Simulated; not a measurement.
# Bi2Mg2Ba, PBE with spin-orbit coupling: a self-consistent calculation at fixed positions

Program: an electronic-structure code (development build), plane waves with its own PAW datasets. The cell is a known structure type with other elements put in, at an estimated volume, with no exact symmetry. It was generated, and needn't be a real material.

## Input

Lengths are in Å, energies in eV and positions fractional. Keys for the starting density, mixing and convergence are left out.

```yaml
crystal:
  lattice:
    - [2.39183546, 4.17853122, -0.07438791]
    - [-2.46764497, 4.2223003, -0.02056654]
    - [-0.09103168, -0.09272392, 8.25353281]
  atoms:
    - { symbol: Bi, position: [0.329155, 0.387052, 0.264767] }
    - { symbol: Bi, position: [0.664506, 0.707867, 0.752405] }
    - { symbol: Mg, position: [0.381685, 0.292303, 0.636289] }
    - { symbol: Mg, position: [0.595906, 0.675661, 0.391522] }
    - { symbol: Ba, position: [0.965113, 0.051194, 0.010415] }
kpoints:
  mp_grid: { grid: [4, 4, 2], shift: [0.0, 0.0, 0.0] }
magnetization:
  noncollinear: true
  spin_orbit: true
scf:
  occupations: { method: gaussian, width: 0.1103 }
hamiltonian:
  pseudopotentials: { kind: paw_fr }
  xc: pbe
basis:
  ecutwfc: 420
```

## Result

- Free energy: -34681.0835 eV per cell, -6936.2167 eV per atom (its zero depends on the PAW datasets)
- Energy extrapolated to zero smearing: -34681.0816 eV per cell
- Valence electrons: 60
- k-points at the start of the run: 20
- Spin: spinor wavefunctions, with every site's spin moment under 0.01 μB

Electrons near each atom are the smooth valence density's integral over a sphere (radii in Å: Bi 1.40, Mg 1.40, Ba 1.40). The spheres may overlap, only waves up to 11 Å⁻¹ are summed, and the values aren't ionic charges.

| Atom | Electrons |
|---|---|
| Bi 1 | 13.10 |
| Bi 2 | 13.09 |
| Mg 3 | 8.87 |
| Mg 4 | 8.92 |
| Ba 5 | 7.37 |

Long-wave Fourier components of the smooth valence density, as the integral over the cell of the density times exp(-iG·r), in electrons:

| h k l | d, Å | Re | Im |
|---|---|---|---|
| 0 0 1 | 8.250 | -6.07 | 0.67 |
| 0 1 0 | 4.239 | -11.5 | 1.07 |
| 1 1 0 | 4.199 | -8.99 | 1.42 |
| 1 0 0 | 4.172 | -17.7 | 0.09 |
| 0 0 2 | 4.125 | -15.1 | 1.48 |
| 0 1 1 | 3.783 | 3.17 | 3.98 |
| 1 1 -1 | 3.777 | 1.31 | 7.09 |
| 1 0 -1 | 3.770 | 24.1 | 2.96 |
| 0 1 -1 | 3.758 | 15.2 | -6.50 |
| 1 1 1 | 3.708 | 14.4 | -7.12 |
| 1 0 1 | 3.678 | 3.45 | 1.02 |
| 1 0 -2 | 2.979 | 18.0 | 4.03 |
| 1 1 -2 | 2.977 | -1.01 | -5.97 |
| 0 1 2 | 2.968 | -1.61 | -4.22 |

This state isn't known to be the ground state.
